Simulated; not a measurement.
# Si4Be4Ir2, a composed functional: a self-consistent calculation at fixed positions

Program: an electronic-structure code (development build), plane waves with its own PAW datasets. The cell is a known structure type with other elements put in, then strained and with its atoms displaced. It was generated, and needn't be a real material.

## Input

Lengths are in Å, energies in eV and positions fractional. Keys for the starting density, mixing and convergence are left out.

```yaml
crystal:
  lattice:
    - [0.013769, 3.679413, 0.025684]
    - [4.530732, -1.822238, -0.043811]
    - [-0.267758, 1.784113, -7.489858]
  atoms:
    - { symbol: Si, position: [0.321232, 0.274185, 0.582916] }
    - { symbol: Si, position: [0.69027, 0.74799, 0.443754] }
    - { symbol: Be, position: [0.206644, 0.284168, 0.897976] }
    - { symbol: Be, position: [0.766922, 0.704583, 0.102984] }
    - { symbol: Be, position: [0.994396, 0.638925, 0.670648] }
    - { symbol: Be, position: [0.888158, 0.300576, 0.346369] }
    - { symbol: Ir, position: [0.26091, 0.871931, 0.376824] }
    - { symbol: Ir, position: [0.723685, 0.078696, 0.639062] }
    - { symbol: Si, position: [0.521187, 0.858092, 0.867011] }
    - { symbol: Si, position: [0.501766, 0.113268, 0.138488] }
kpoints:
  mp_grid: { grid: [5, 4, 3], shift: [0.5, 0.0, 0.5] }
magnetization:
  spin_polarized: false
scf:
  occupations: { method: gaussian, width: 0.0308 }
  lower_state_search: "off"
hamiltonian:
  pseudopotentials: { kind: paw }
  xc: { exchange: rpbe, correlation: lyp }
basis:
  ecutwfc: 420
```

## Result

- Free energy: -26791.5749 eV per cell, -2679.1575 eV per atom (its zero depends on the PAW datasets)
- Energy extrapolated to zero smearing: -26791.5740 eV per cell
- Valence electrons: 58
- k-points at the start of the run: 31
- Spin: not polarised

Electrons near each atom are the smooth valence density's integral over a sphere (radii in Å: Si 1.40, Be 1.31, Ir 1.40). The spheres may overlap, only waves up to 11 Å⁻¹ are summed, and the values aren't ionic charges.

| Atom | Electrons |
|---|---|
| Si 1 | 5.11 |
| Si 2 | 6.19 |
| Be 3 | 1.58 |
| Be 4 | 1.55 |
| Be 5 | 1.95 |
| Be 6 | 2.02 |
| Ir 7 | 17.24 |
| Ir 8 | 17.37 |
| Si 9 | 4.35 |
| Si 10 | 4.01 |

Long-wave Fourier components of the smooth valence density, as its integral over the cell times exp(-iG·r), in electrons:

| h k l | d, Å | Re | Im |
|---|---|---|---|
| 0 0 1 | 7.504 | -21.7 | 1.54 |
| 0 1 0 | 4.536 | 22.1 | 3.40 |
| 0 1 -1 | 3.934 | -20.9 | -4.18 |
| 0 1 1 | 3.832 | -0.97 | -0.66 |
| 0 0 2 | 3.752 | -0.26 | -0.10 |
| 1 0 0 | 3.350 | -5.22 | 0.69 |
| 1 -1 0 | 3.318 | -14.1 | 1.92 |
| 1 -1 1 | 3.315 | -4.27 | 1.10 |
| 1 0 1 | 3.315 | -13.4 | -0.09 |
| 0 1 -2 | 2.934 | 11.6 | 2.84 |
| 1 0 -1 | 2.855 | 13.0 | 1.20 |
| 0 1 2 | 2.850 | -14.2 | -0.30 |
| 1 -1 -1 | 2.815 | 17.9 | -1.38 |
| 1 -1 2 | 2.810 | 13.5 | -2.87 |

This state isn't known to be the ground state.
